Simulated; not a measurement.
# B4Tb2Cu4Ga2Sc2, a composed functional: a self-consistent calculation at fixed positions

Program: an electronic-structure code (development build), plane waves with its own PAW datasets. The cell is a stack of two films. It was generated, and needn't be a real material.

## Input

Lengths are in Å, energies in eV and positions fractional. Keys for the starting density, mixing and convergence are left out.

```yaml
crystal:
  lattice:
    - [4.022159, -0.005569, -0.00612]
    - [0.005168, -3.932046, -0.005617]
    - [-0.019347, 0.019135, 12.823834]
  atoms:
    - { symbol: B, position: [0.25031, 0.052972, 0.029672] }
    - { symbol: B, position: [0.239366, 0.550741, 0.205929] }
    - { symbol: B, position: [0.213767, 0.054735, 0.149197] }
    - { symbol: B, position: [0.207389, 0.559967, 0.326963] }
    - { symbol: Tb, position: [0.723288, 0.55904, 0.092341] }
    - { symbol: Tb, position: [0.742561, 0.054608, 0.264561] }
    - { symbol: Cu, position: [0.39794, 0.283498, 0.606634] }
    - { symbol: Cu, position: [0.886761, 0.800901, 0.892071] }
    - { symbol: Cu, position: [0.881931, 0.795926, 0.609702] }
    - { symbol: Cu, position: [0.38653, 0.289314, 0.893082] }
    - { symbol: Ga, position: [0.895096, 0.284737, 0.467569] }
    - { symbol: Ga, position: [0.405665, 0.779356, 0.747077] }
    - { symbol: Sc, position: [0.413711, 0.78415, 0.473531] }
    - { symbol: Sc, position: [0.872097, 0.281613, 0.749829] }
kpoints:
  mp_grid: { grid: [5, 5, 2], shift: [0.0, 0.0, 0.5] }
magnetization:
  spin_polarized: false
scf:
  occupations: { method: fermi_dirac }
  lower_state_search: standard
hamiltonian:
  pseudopotentials: { kind: paw }
  xc: { exchange: r2scan, correlation: pbesol }
basis:
  ecutwfc: 500
```

## Result

- Free energy: -58976.8595 eV per cell, -4212.6328 eV per atom (its zero depends on the PAW datasets)
- Energy extrapolated to zero smearing: -58976.7088 eV per cell
- Valence electrons: 174
- k-points at the start of the run: 25
- Spin: not polarised

Electrons near each atom are the smooth valence density's integral over a sphere (radii in Å: B 1.15, Tb 1.40, Cu 1.40, Ga 1.40, Sc 1.40). The spheres may overlap, only waves up to 11 Å⁻¹ are summed, and the values aren't ionic charges.

| Atom | Electrons |
|---|---|
| B 1 | 2.89 |
| B 2 | 3.13 |
| B 3 | 3.17 |
| B 4 | 2.96 |
| Tb 5 | 16.98 |
| Tb 6 | 17.01 |
| Cu 7 | 18.73 |
| Cu 8 | 18.46 |
| Cu 9 | 18.73 |
| Cu 10 | 18.61 |
| Ga 11 | 12.26 |
| Ga 12 | 12.28 |
| Sc 13 | 9.81 |
| Sc 14 | 9.77 |

Long-wave Fourier components of the smooth valence density, as its integral over the cell times exp(-iG·r), in electrons:

| h k l | d, Å | Re | Im |
|---|---|---|---|
| 0 0 1 | 12.824 | -5.35 | 29.3 |
| 0 0 2 | 6.412 | 2.05 | -7.53 |
| 0 0 3 | 4.275 | -13.1 | 29.9 |
| 1 0 0 | 4.022 | -4.61 | 23.2 |
| 0 1 0 | 3.932 | 2.28 | -0.18 |
| 1 0 -1 | 3.841 | -17.7 | 7.53 |
| 1 0 1 | 3.834 | 13.1 | 0.97 |
| 0 1 -1 | 3.762 | -3.35 | 7.91 |
| 0 1 1 | 3.756 | -12.7 | 3.62 |
| 1 0 -2 | 3.412 | -4.22 | -8.02 |
| 1 0 2 | 3.403 | 10.4 | 0.15 |
| 0 1 -2 | 3.356 | -19.6 | -10.9 |
| 0 1 2 | 3.348 | -7.80 | 8.68 |
| 0 0 4 | 3.206 | -23.6 | -1.09 |

This state isn't known to be the ground state.
